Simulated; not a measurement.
# BaGd2NiO5, r2SCAN: a self-consistent calculation at fixed positions

Program: an electronic-structure code (development build), plane waves with its own PAW datasets. The cell is strained, with displaced atoms. It was generated, and needn't be a real material.

## Input

Lengths are in Å, energies in eV and positions fractional. Keys for the starting density, mixing and convergence are left out.

```yaml
crystal:
  lattice:
    - [0.010608, 5.95724, 0.000562]
    - [3.824856, 0.006891, 0.027573]
    - [1.875928, 2.981512, -5.694749]
  atoms:
    - { symbol: Ba, position: [0.966492, 0.988338, 0.019113] }
    - { symbol: Gd, position: [0.680723, 0.197123, 0.609974] }
    - { symbol: Gd, position: [0.28587, 0.792196, 0.413533] }
    - { symbol: Ni, position: [0.465646, 0.499022, 0.036699] }
    - { symbol: O, position: [0.114481, 0.348259, 0.306266] }
    - { symbol: O, position: [0.60873, 0.293766, 0.308559] }
    - { symbol: O, position: [0.890136, 0.658738, 0.693143] }
    - { symbol: O, position: [0.385298, 0.646282, 0.713878] }
    - { symbol: O, position: [0.499764, 0.994679, 0.995742] }
kpoints:
  mp_grid: { grid: [4, 5, 3], shift: [0.5, 0.0, 0.0] }
magnetization:
  spin_polarized: false
scf:
  occupations: { method: fermi_dirac }
  lower_state_search: standard
hamiltonian:
  pseudopotentials: { kind: paw }
  xc: r2scan
basis:
  ecutwfc: 500
```

## Result

- Free energy: -33340.0984 eV per cell, -3704.4554 eV per atom (its zero depends on the PAW datasets)
- Energy extrapolated to zero smearing: -33339.8872 eV per cell
- Valence electrons: 94
- k-points at the start of the run: 30
- Spin: not polarised

Electrons near each atom are the smooth valence density's integral over a sphere (radii in Å: Ba 1.40, Gd 1.40, Ni 1.38, O 0.95). The spheres may overlap, only waves up to 11 Å⁻¹ are summed, and the values aren't ionic charges.

| Atom | Electrons |
|---|---|
| Ba 1 | 7.34 |
| Gd 2 | 15.92 |
| Gd 3 | 15.94 |
| Ni 4 | 17.88 |
| O 5 | 5.68 |
| O 6 | 5.68 |
| O 7 | 5.65 |
| O 8 | 5.64 |
| O 9 | 5.78 |

Long-wave Fourier components of the smooth valence density, as its integral over the cell times exp(-iG·r), in electrons:

| h k l | d, Å | Re | Im |
|---|---|---|---|
| 0 0 1 | 5.708 | -3.04 | -2.38 |
| 1 0 0 | 5.282 | -24.2 | -3.35 |
| 1 0 1 | 5.281 | -23.7 | 0.09 |
| 0 1 0 | 3.642 | -8.01 | -0.03 |
| 0 1 1 | 3.611 | -10.3 | 2.24 |
| 1 1 1 | 3.224 | -7.46 | -1.11 |
| 1 -1 0 | 3.213 | -10.7 | 2.38 |
| 1 0 -1 | 3.207 | 3.66 | -1.85 |
| 1 0 2 | 3.207 | 4.21 | 1.95 |
| 2 0 1 | 2.979 | 23.6 | 7.18 |
| 0 0 2 | 2.854 | 11.8 | -6.37 |
| 1 1 0 | 2.822 | 26.8 | 7.79 |
| 1 -1 1 | 2.815 | 28.9 | 1.64 |
| 1 1 2 | 2.792 | 26.9 | -4.32 |

This state isn't known to be the ground state.
